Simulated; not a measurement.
# Zr8O16, r2SCAN +U: a self-consistent calculation at fixed positions

Program: an electronic-structure code (development build), plane waves with its own PAW datasets. The cell is a crystal's, with a point defect. It was generated, and needn't be a real material.

## Input

Lengths are in Å, energies in eV and positions fractional. Keys for the starting density, mixing and convergence are left out.

```yaml
crystal:
  lattice:
    - [0.0, 5.0991178, 5.0991178]
    - [5.0991178, 0.0, 5.0991178]
    - [5.0991178, 5.0991178, 0.0]
  atoms:
    - { symbol: Zr, position: [0.006337068, 0.006337068, 0.006337068] }
    - { symbol: Zr, position: [0.006337068, 0.006337068, 0.480988796] }
    - { symbol: Zr, position: [0.006337068, 0.480988796, 0.006337068] }
    - { symbol: Zr, position: [0.0, 0.5, 0.5] }
    - { symbol: Zr, position: [0.480988796, 0.006337068, 0.006337068] }
    - { symbol: Zr, position: [0.5, 0.0, 0.5] }
    - { symbol: Zr, position: [0.5, 0.5, 0.0] }
    - { symbol: Zr, position: [0.5, 0.5, 0.5] }
    - { symbol: O, position: [0.125, 0.125, 0.125] }
    - { symbol: O, position: [0.125, 0.125, 0.625] }
    - { symbol: O, position: [0.125, 0.625, 0.125] }
    - { symbol: O, position: [0.125, 0.625, 0.625] }
    - { symbol: O, position: [0.625, 0.125, 0.125] }
    - { symbol: O, position: [0.625, 0.125, 0.625] }
    - { symbol: O, position: [0.625, 0.625, 0.125] }
    - { symbol: O, position: [0.625, 0.625, 0.625] }
    - { symbol: O, position: [0.375, 0.375, 0.375] }
    - { symbol: O, position: [0.375, 0.375, 0.875] }
    - { symbol: O, position: [0.375, 0.875, 0.375] }
    - { symbol: O, position: [0.375, 0.875, 0.875] }
    - { symbol: O, position: [0.875, 0.375, 0.375] }
    - { symbol: O, position: [0.875, 0.375, 0.875] }
    - { symbol: O, position: [0.875, 0.875, 0.375] }
    - { symbol: O, position: [0.875, 0.875, 0.875], spin: 1.0 }
kpoints:
  mp_grid: { grid: [3, 3, 3], shift: [0.0, 0.0, 0.0] }
magnetization:
  spin_polarized: true
scf:
  occupations: { method: gaussian, width: 0.014 }
hamiltonian:
  pseudopotentials: { kind: paw }
  xc: r2scan
  hubbard:
    projectors: all-electron-ortho-atomic
    sites: [{ species: O, l: p, u_eff: 5.52 }]
basis:
  ecutwfc: 500
total_charge: 1
```

## Result

- Free energy: -42680.5278 eV per cell, -1778.3553 eV per atom (its zero depends on the PAW datasets)
- Energy extrapolated to zero smearing: -42680.5278 eV per cell
- Valence electrons: 191
- k-points at the start of the run: 14 (the crystal's symmetry wasn't imposed)
- Spin: collinear
- Total spin moment of the cell: about 1.1 μB

Electrons near each atom are the smooth valence density's integral over a sphere (radii in Å: Zr 1.40, O 0.95). The spheres may overlap, only waves up to 11 Å⁻¹ are summed, and the values aren't ionic charges. The spin moments are the program's own, from other spheres that don't overlap.

| Atom | Electrons | Spin moment, μB |
|---|---|---|
| Zr 1 | 9.97 | 0.00 |
| Zr 2 | 9.97 | 0.00 |
| Zr 3 | 9.97 | 0.00 |
| Zr 4 | 9.92 | 0.00 |
| Zr 5 | 9.97 | 0.00 |
| Zr 6 | 9.92 | 0.00 |
| Zr 7 | 9.92 | 0.00 |
| Zr 8 | 9.92 | 0.00 |
| O 9 | 6.00 | 0.01 |
| O 10 | 5.88 | 0.00 |
| O 11 | 5.88 | 0.00 |
| O 12 | 5.87 | 0.08 |
| O 13 | 5.87 | 0.08 |
| O 14 | 5.88 | 0.00 |
| O 15 | 5.88 | 0.00 |
| O 16 | 5.90 | 0.00 |
| O 17 | 5.90 | 0.01 |
| O 18 | 5.91 | 0.00 |
| O 19 | 5.91 | 0.00 |
| O 20 | 5.91 | 0.00 |
| O 21 | 5.91 | 0.00 |
| O 22 | 5.91 | 0.00 |
| O 23 | 5.91 | 0.00 |
| O 24 | 5.60 | 0.80 |

Long-wave Fourier components of the smooth valence density, as its integral over the cell times exp(-iG·r), in electrons:

| h k l | d, Å | Re | Im |
|---|---|---|---|
| 0 0 1 | 5.888 | -0.15 | -2.30 |
| 0 1 0 | 5.888 | -0.15 | -2.30 |
| 1 0 0 | 5.888 | -0.15 | -2.30 |
| 1 1 1 | 5.888 | 0.15 | -2.30 |
| 0 1 1 | 5.099 | 0.00 | -2.79 |
| 1 0 1 | 5.099 | 0.00 | -2.93 |
| 1 1 0 | 5.099 | 0.00 | -2.93 |
| 0 1 -1 | 3.606 | -0.21 | 0.00 |
| 1 0 -1 | 3.606 | -0.05 | 0.00 |
| 1 1 2 | 3.606 | 0.05 | 0.00 |
| 1 2 1 | 3.606 | 0.05 | 0.00 |
| 1 -1 0 | 3.606 | -0.05 | 0.00 |
| 2 1 1 | 3.606 | 0.21 | 0.00 |
| 0 1 2 | 3.075 | -0.06 | -0.57 |

This state isn't known to be the ground state.
